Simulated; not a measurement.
# Co4As4, a composed functional: a self-consistent calculation at fixed positions

Program: an electronic-structure code (development build), plane waves with its own PAW datasets. The cell is a known structure type with other elements put in, at an estimated volume. It was generated, and needn't be a real material.

## Input

Lengths are in Å, energies in eV and positions fractional. Keys for the starting density, mixing and convergence are left out.

```yaml
crystal:
  lattice:
    - [5.31117, 0.0, 0.0]
    - [0.0, 5.923801, 0.0]
    - [0.0, 0.0, 3.16952]
  atoms:
    - { symbol: Co, position: [0.002, 0.2004, 0.25] }
    - { symbol: Co, position: [0.998, 0.7996, 0.75] }
    - { symbol: Co, position: [0.498, 0.7004, 0.75] }
    - { symbol: Co, position: [0.502, 0.2996, 0.25] }
    - { symbol: As, position: [0.1912, 0.5684, 0.296] }
    - { symbol: As, position: [0.8088, 0.4316, 0.796] }
    - { symbol: As, position: [0.3088, 0.0684, 0.796] }
    - { symbol: As, position: [0.6912, 0.9316, 0.296] }
kpoints:
  mp_grid: { grid: [4, 3, 6], shift: [0.5, 0.0, 0.0] }
magnetization:
  spin_polarized: false
scf:
  occupations: { method: fermi_dirac }
  lower_state_search: "off"
hamiltonian:
  pseudopotentials: { kind: paw }
  xc: { exchange: { rpbe: 0.85, pbe: 0.15 }, correlation: lda }
basis:
  ecutwfc: 420
```

## Result

- Free energy: -40227.6764 eV per cell, -5028.4595 eV per atom (its zero depends on the PAW datasets)
- Energy extrapolated to zero smearing: -40227.6009 eV per cell
- Valence electrons: 128
- k-points at the start of the run: 16
- Spin: not polarised

Electrons near each atom are the smooth valence density's integral over a sphere (radii in Å: Co 1.39, As 1.40). The spheres may overlap, only waves up to 11 Å⁻¹ are summed, and the values aren't ionic charges.

| Atom | Electrons |
|---|---|
| Co 1 | 17.36 |
| Co 2 | 17.36 |
| Co 3 | 17.36 |
| Co 4 | 17.36 |
| As 5 | 14.63 |
| As 6 | 14.63 |
| As 7 | 14.63 |
| As 8 | 14.63 |

Long-wave Fourier components of the smooth valence density, as the integral over the cell of the density times exp(-iG·r), in electrons:

| h k l | d, Å | Re | Im |
|---|---|---|---|
| 1 1 0 | 3.954 | 2.12 | 0.00 |
| 1 -1 0 | 3.954 | 2.12 | 0.00 |
| 0 2 0 | 2.962 | -15.0 | 0.00 |
| 0 1 1 | 2.795 | -31.2 | -4.64 |
| 0 1 -1 | 2.795 | 31.2 | -4.64 |
| 2 0 0 | 2.656 | 20.2 | 0.00 |
| 1 2 0 | 2.587 | -25.9 | 0.00 |
| 1 -2 0 | 2.587 | 25.9 | 0.00 |
| 1 1 1 | 2.473 | 28.2 | -8.45 |
| 1 1 -1 | 2.473 | -28.2 | -8.45 |
| 1 -1 1 | 2.473 | 28.2 | -8.45 |
| 1 -1 -1 | 2.473 | -28.2 | -8.45 |
| 2 1 0 | 2.423 | 8.65 | 0.00 |
| 2 -1 0 | 2.423 | -8.65 | 0.00 |

This state isn't known to be the ground state. Spin polarisation was switched off, and a magnetic state may lie much lower.
